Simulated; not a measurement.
# Au6Se2O8, a composed functional: a self-consistent calculation at fixed positions

Program: an electronic-structure code (development build), plane waves with its own PAW datasets. The cell is a known structure type with other elements put in, at an estimated volume. It was generated, and needn't be a real material.

## Input

Lengths are in Å, energies in eV and positions fractional. Keys for the starting density, mixing and convergence are left out.

```yaml
crystal:
  lattice:
    - [6.081839, 0.0, 0.0]
    - [0.0, 6.081839, 0.0]
    - [0.0, 0.0, 6.081839]
  atoms:
    - { symbol: Au, position: [0.25, 0.0, 0.5] }
    - { symbol: Au, position: [0.5, 0.25, 0.0] }
    - { symbol: Au, position: [0.75, 0.0, 0.5] }
    - { symbol: Au, position: [0.5, 0.75, 0.0] }
    - { symbol: Au, position: [0.0, 0.5, 0.25] }
    - { symbol: Au, position: [0.0, 0.5, 0.75] }
    - { symbol: Se, position: [0.0, 0.0, 0.0] }
    - { symbol: Se, position: [0.5, 0.5, 0.5] }
    - { symbol: O, position: [0.1486, 0.1486, 0.1486] }
    - { symbol: O, position: [0.6486, 0.3514, 0.3514] }
    - { symbol: O, position: [0.8514, 0.8514, 0.1486] }
    - { symbol: O, position: [0.3514, 0.6486, 0.3514] }
    - { symbol: O, position: [0.1486, 0.8514, 0.8514] }
    - { symbol: O, position: [0.6486, 0.6486, 0.6486] }
    - { symbol: O, position: [0.8514, 0.1486, 0.8514] }
    - { symbol: O, position: [0.3514, 0.3514, 0.6486] }
kpoints:
  mp_grid: { grid: [3, 3, 3], shift: [0.5, 0.5, 0.5] }
magnetization:
  spin_polarized: false
scf:
  occupations: { method: fermi_dirac }
  lower_state_search: "off"
hamiltonian:
  pseudopotentials: { kind: paw }
  xc: { exchange: rpbe, correlation: pbe }
basis:
  ecutwfc: 420
```

## Result

- Free energy: -94457.7637 eV per cell, -5903.6102 eV per atom (its zero depends on the PAW datasets)
- Energy extrapolated to zero smearing: -94457.7030 eV per cell
- Valence electrons: 194
- k-points at the start of the run: 4
- Spin: not polarised

Electrons near each atom are the smooth valence density's integral over a sphere (radii in Å: Au 1.40, Se 1.40, O 0.95). The spheres may overlap, only waves up to 11 Å⁻¹ are summed, and the values aren't ionic charges.

| Atom | Electrons |
|---|---|
| Au 1 | 17.67 |
| Au 2 | 17.67 |
| Au 3 | 17.67 |
| Au 4 | 17.67 |
| Au 5 | 17.67 |
| Au 6 | 17.67 |
| Se 7 | 19.77 |
| Se 8 | 19.77 |
| O 9 | 5.92 |
| O 10 | 5.92 |
| O 11 | 5.92 |
| O 12 | 5.92 |
| O 13 | 5.92 |
| O 14 | 5.92 |
| O 15 | 5.92 |
| O 16 | 5.92 |

Long-wave Fourier components of the smooth valence density, as its integral over the cell times exp(-iG·r), in electrons:

| h k l | d, Å | Re | Im |
|---|---|---|---|
| 0 1 1 | 4.301 | 10.2 | 0.00 |
| 0 1 -1 | 4.301 | 10.2 | 0.00 |
| 1 0 1 | 4.301 | 10.2 | 0.00 |
| 1 0 -1 | 4.301 | 10.2 | 0.00 |
| 1 1 0 | 4.301 | 10.2 | 0.00 |
| 1 -1 0 | 4.301 | 10.2 | 0.00 |
| 0 0 2 | 3.041 | 35.0 | 0.00 |
| 0 2 0 | 3.041 | 35.0 | 0.00 |
| 2 0 0 | 3.041 | 35.0 | 0.00 |
| 0 1 2 | 2.720 | 42.9 | 0.00 |
| 0 1 -2 | 2.720 | 42.9 | 0.00 |
| 0 2 1 | 2.720 | -42.9 | 0.00 |
| 0 2 -1 | 2.720 | -42.9 | 0.00 |
| 1 0 2 | 2.720 | -42.9 | 0.00 |

This state isn't known to be the ground state.
